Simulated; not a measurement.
# C3Al5N2, PBE: a self-consistent calculation at fixed positions

Program: an electronic-structure code (development build), plane waves with its own PAW datasets. The cell is a crystal's, with a point defect. It was generated, and needn't be a real material.

## Input

Lengths are in Å, energies in eV and positions fractional. Keys for the starting density, mixing and convergence are left out.

```yaml
crystal:
  lattice:
    - [1.618641, 2.888365, 0.020988]
    - [-1.685934, 2.927217, -0.000725]
    - [0.111632, -1.890464, 13.434344]
  atoms:
    - { symbol: C, position: [0.968176, 0.98356, 0.003014] }
    - { symbol: Al, position: [0.131895, 0.179389, 0.57702] }
    - { symbol: Al, position: [0.701419, 0.622678, 0.070126] }
    - { symbol: Al, position: [0.332221, 0.245334, 0.917051] }
    - { symbol: C, position: [0.148683, 0.177358, 0.420973] }
    - { symbol: C, position: [0.786987, 0.872804, 0.57257] }
    - { symbol: Al, position: [0.024707, 0.115964, 0.248143] }
    - { symbol: Al, position: [0.901861, 0.848232, 0.742896] }
    - { symbol: "N", position: [0.726671, 0.694737, 0.204956] }
    - { symbol: "N", position: [0.215245, 0.246872, 0.785079] }
kpoints:
  mp_grid: { grid: [6, 6, 2], shift: [0.5, 0.5, 0.5] }
magnetization:
  spin_polarized: false
scf:
  occupations: { method: fermi_dirac }
  lower_state_search: "off"
hamiltonian:
  pseudopotentials: { kind: paw }
  xc: pbe
basis:
  ecutwfc: 420
```

## Result

- Free energy: -4205.6224 eV per cell, -420.5622 eV per atom (its zero depends on the PAW datasets)
- Energy extrapolated to zero smearing: -4205.5828 eV per cell
- Valence electrons: 37
- k-points at the start of the run: 36
- Spin: not polarised

Electrons near each atom are the smooth valence density's integral over a sphere (radii in Å: C 1.06, Al 1.40, N 1.02). The spheres may overlap, only waves up to 11 Å⁻¹ are summed, and the values aren't ionic charges.

| Atom | Electrons |
|---|---|
| C 1 | 3.86 |
| Al 2 | 3.14 |
| Al 3 | 2.95 |
| Al 4 | 2.79 |
| C 5 | 3.13 |
| C 6 | 3.86 |
| Al 7 | 2.54 |
| Al 8 | 2.61 |
| N 9 | 5.05 |
| N 10 | 5.06 |

Long-wave Fourier components of the smooth valence density, as its integral over the cell times exp(-iG·r), in electrons:

| h k l | d, Å | Re | Im |
|---|---|---|---|
| 0 0 1 | 13.440 | 1.66 | 1.34 |
| 0 0 2 | 6.720 | -0.76 | -2.42 |
| 0 0 3 | 4.480 | -3.13 | 0.92 |
| 0 0 4 | 3.360 | 5.56 | -0.77 |
| 1 1 -1 | 2.898 | 5.75 | 1.00 |
| 0 1 0 | 2.893 | 4.27 | -0.66 |
| 1 1 0 | 2.880 | -6.74 | -2.09 |
| 0 1 -1 | 2.875 | -5.40 | -0.81 |
| 1 0 0 | 2.840 | 4.95 | 1.02 |
| 1 0 -1 | 2.810 | -4.51 | -0.30 |
| 1 1 -2 | 2.788 | 3.94 | 2.24 |
| 0 1 1 | 2.783 | 3.98 | 2.26 |
| 1 0 1 | 2.748 | 4.95 | 1.21 |
| 1 1 1 | 2.741 | -0.84 | -0.73 |

This state isn't known to be the ground state.
